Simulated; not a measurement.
# O2CuLi, PBE0: a self-consistent calculation at fixed positions

Program: an electronic-structure code (development build), plane waves with its own PAW datasets. The cell is a known structure type with other elements put in, at an estimated volume. It was generated, and needn't be a real material.

## Input

Lengths are in Å, energies in eV and positions fractional. Keys for the starting density, mixing and convergence are left out.

```yaml
crystal:
  lattice:
    - [1.440941, 2.495777, 0.0]
    - [-1.440941, 2.495777, 0.0]
    - [0.0, -1.663852, 4.79563]
  atoms:
    - { symbol: O, position: [0.2268, 0.2268, 0.6804] }
    - { symbol: O, position: [0.7732, 0.7732, 0.3196] }
    - { symbol: Cu, position: [0.0, 0.0, 0.0], spin: 1.0 }
    - { symbol: Li, position: [0.5, 0.5, 0.5] }
kpoints:
  mp_grid: { grid: [7, 7, 4], shift: [0, 0, 0] }
magnetization:
  spin_polarized: true
scf:
  occupations: { method: fermi_dirac }
hamiltonian:
  pseudopotentials: { kind: paw }
  xc: pbe0
basis:
  ecutwfc: 420
```

## Result

- Free energy: -7959.9832 eV per cell, -1989.9958 eV per atom (its zero depends on the PAW datasets)
- Energy extrapolated to zero smearing: -7959.9806 eV per cell
- Valence electrons: 34
- k-points at the start of the run: 60
- Spin: collinear
- Total spin moment of the cell: about 2.0 μB

Electrons near each atom are the smooth valence density's integral over a sphere (radii in Å: O 0.95, Cu 1.40, Li 1.40). The spheres may overlap, only waves up to 11 Å⁻¹ are summed, and the values aren't ionic charges. The spin moments are the program's own, from other spheres that don't overlap.

| Atom | Electrons | Spin moment, μB |
|---|---|---|
| O 1 | 5.53 | 0.67 |
| O 2 | 5.53 | 0.67 |
| Cu 3 | 18.22 | 0.68 |
| Li 4 | 5.11 | 0.01 |

Long-wave Fourier components of the smooth valence density, as its integral over the cell times exp(-iG·r), in electrons:

| h k l | d, Å | Re | Im |
|---|---|---|---|
| 0 0 1 | 4.796 | 9.77 | 0.00 |
| 0 1 0 | 2.459 | 12.4 | 0.00 |
| 1 1 -1 | 2.459 | 12.4 | 0.00 |
| 1 0 0 | 2.459 | 12.4 | 0.00 |
| 0 0 2 | 2.398 | 9.76 | 0.00 |
| 0 1 -1 | 2.358 | 7.49 | 0.00 |
| 1 1 0 | 2.358 | 7.49 | 0.00 |
| 1 0 -1 | 2.358 | 7.49 | 0.00 |
| 0 1 1 | 2.050 | 18.3 | 0.00 |
| 1 0 1 | 2.050 | 18.3 | 0.00 |
| 1 1 -2 | 2.050 | 18.3 | 0.00 |
| 0 1 -2 | 1.885 | 13.1 | 0.00 |
| 1 0 -2 | 1.885 | 13.1 | 0.00 |
| 1 1 1 | 1.885 | 13.1 | 0.00 |

This state isn't known to be the ground state.
